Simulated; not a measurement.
# Se4TiZr, r2SCAN with spin-orbit coupling: a self-consistent calculation at fixed positions

Program: an electronic-structure code (development build), plane waves with its own PAW datasets. The cell matches entry 1523424 of the Crystallography Open Database, at 1.005 times its volume per atom.

## Input

Lengths are in Å, energies in eV and positions fractional. Keys for the starting density, mixing and convergence are left out.

```yaml
crystal:
  lattice:
    - [6.109318, 0.0, 0.0]
    - [0.0, 3.674604, 0.0]
    - [0.0, 0.0, 6.20947]
  atoms:
    - { symbol: Se, position: [0.25, 0.0, 0.33] }
    - { symbol: Se, position: [0.75, 0.0, 0.67] }
    - { symbol: Ti, position: [0.0, 0.0, 0.0], spin: 1, spin_axis: [0.0, 0.0, 1.0] }
    - { symbol: Se, position: [0.25, 0.5, 0.83] }
    - { symbol: Se, position: [0.75, 0.5, 0.17] }
    - { symbol: Zr, position: [0.0, 0.5, 0.5] }
kpoints:
  mp_grid: { grid: [3, 5, 3], shift: [0.5, 0.0, 0.0] }
magnetization:
  noncollinear: true
  spin_orbit: true
scf:
  occupations: { method: fermi_dirac }
hamiltonian:
  pseudopotentials: { kind: paw_fr }
  xc: r2scan
basis:
  ecutwfc: 500
```

## Result

- Free energy: -28601.2190 eV per cell, -4766.8698 eV per atom (its zero depends on the PAW datasets)
- Energy extrapolated to zero smearing: -28601.1979 eV per cell
- Valence electrons: 88
- k-points at the start of the run: 15
- Spin: spinor wavefunctions, with every site's spin moment under 0.01 μB

Electrons near each atom are the smooth valence density's integral over a sphere (radii in Å: Se 1.40, Ti 1.40, Zr 1.40). The spheres may overlap, only waves up to 11 Å⁻¹ are summed, and the values aren't ionic charges.

| Atom | Electrons |
|---|---|
| Se 1 | 15.20 |
| Se 2 | 15.20 |
| Ti 3 | 10.81 |
| Se 4 | 15.15 |
| Se 5 | 15.15 |
| Zr 6 | 10.16 |

Long-wave Fourier components of the smooth valence density, as its integral over the cell times exp(-iG·r), in electrons:

| h k l | d, Å | Re | Im |
|---|---|---|---|
| 0 0 1 | 6.210 | 0.54 | 0.00 |
| 1 0 0 | 6.109 | 20.0 | 0.00 |
| 1 0 1 | 4.355 | 0.86 | 0.00 |
| 1 0 -1 | 4.355 | 0.89 | 0.00 |
| 0 1 0 | 3.675 | 1.10 | 0.00 |
| 0 1 1 | 3.162 | -8.07 | 0.00 |
| 0 1 -1 | 3.162 | -8.07 | 0.00 |
| 1 1 0 | 3.149 | 1.29 | 0.00 |
| 1 -1 0 | 3.149 | 1.29 | 0.00 |
| 0 0 2 | 3.105 | -10.5 | 0.00 |
| 2 0 0 | 3.055 | -30.8 | 0.00 |
| 1 1 1 | 2.808 | -24.5 | 0.00 |
| 1 1 -1 | 2.808 | 48.7 | 0.00 |
| 1 -1 1 | 2.808 | -24.5 | 0.00 |

This state isn't known to be the ground state.
